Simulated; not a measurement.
# Au2Tl2Br8, r2SCAN: a self-consistent calculation at fixed positions

Program: an electronic-structure code (development build), plane waves with its own PAW datasets. The cell is a known structure type with other elements put in, then strained and with its atoms displaced. It was generated, and needn't be a real material.

## Input

Lengths are in Å, energies in eV and positions fractional. Keys for the starting density, mixing and convergence are left out.

```yaml
crystal:
  lattice:
    - [-0.019687, 6.158676, 0.024307]
    - [6.42434, -3.100121, 0.017979]
    - [2.068831, -0.046355, -9.803558]
  atoms:
    - { symbol: Au, position: [0.996191, 0.495734, 0.496854] }
    - { symbol: Au, position: [0.493381, 0.492755, 0.997668] }
    - { symbol: Tl, position: [0.217916, 0.000369, 0.754597] }
    - { symbol: Tl, position: [0.775627, 0.997267, 0.249653] }
    - { symbol: Br, position: [0.798187, 0.120913, 0.578337] }
    - { symbol: Br, position: [0.671191, 0.873384, 0.929009] }
    - { symbol: Br, position: [0.210795, 0.876396, 0.432083] }
    - { symbol: Br, position: [0.323122, 0.119872, 0.075157] }
    - { symbol: Br, position: [0.727717, 0.545468, 0.642924] }
    - { symbol: Br, position: [0.180708, 0.4617, 0.85474] }
    - { symbol: Br, position: [0.285309, 0.459572, 0.358635] }
    - { symbol: Br, position: [0.825849, 0.53938, 0.145157] }
kpoints:
  mp_grid: { grid: [3, 3, 2], shift: [0.5, 0.0, 0.0] }
magnetization:
  spin_polarized: false
scf:
  occupations: { method: fermi_dirac }
  lower_state_search: "off"
hamiltonian:
  pseudopotentials: { kind: paw }
  xc: r2scan
basis:
  ecutwfc: 500
```

## Result

- Free energy: -71592.9765 eV per cell, -5966.0814 eV per atom (its zero depends on the PAW datasets)
- Energy extrapolated to zero smearing: -71592.9763 eV per cell
- Valence electrons: 120
- k-points at the start of the run: 10
- Spin: not polarised

Electrons near each atom are the smooth valence density's integral over a sphere (radii in Å: Au 1.40, Tl 1.40, Br 1.40). The spheres may overlap, only waves up to 11 Å⁻¹ are summed, and the values aren't ionic charges.

| Atom | Electrons |
|---|---|
| Au 1 | 18.04 |
| Au 2 | 18.05 |
| Tl 3 | 11.09 |
| Tl 4 | 11.09 |
| Br 5 | 6.14 |
| Br 6 | 6.13 |
| Br 7 | 6.13 |
| Br 8 | 6.16 |
| Br 9 | 6.12 |
| Br 10 | 6.16 |
| Br 11 | 6.12 |
| Br 12 | 6.09 |

Long-wave Fourier components of the smooth valence density, as its integral over the cell times exp(-iG·r), in electrons:

| h k l | d, Å | Re | Im |
|---|---|---|---|
| 0 0 1 | 9.813 | 0.18 | 0.17 |
| 0 1 0 | 6.282 | -17.4 | -0.59 |
| 0 1 1 | 5.855 | 0.42 | -0.17 |
| 1 -1 0 | 5.540 | 4.44 | 0.13 |
| 1 0 0 | 5.520 | 4.55 | -0.40 |
| 1 -1 -1 | 5.036 | 23.6 | -1.04 |
| 1 0 1 | 4.988 | -23.1 | -0.94 |
| 0 0 2 | 4.907 | 18.8 | 1.04 |
| 0 1 -1 | 4.864 | 0.36 | -0.51 |
| 1 0 -1 | 4.652 | -43.2 | -1.30 |
| 1 -1 1 | 4.637 | 43.3 | 0.42 |
| 0 1 2 | 4.312 | -41.2 | -1.73 |
| 1 -1 -2 | 3.862 | 10.5 | -0.31 |
| 1 0 2 | 3.825 | 11.3 | -1.26 |

This state isn't known to be the ground state.
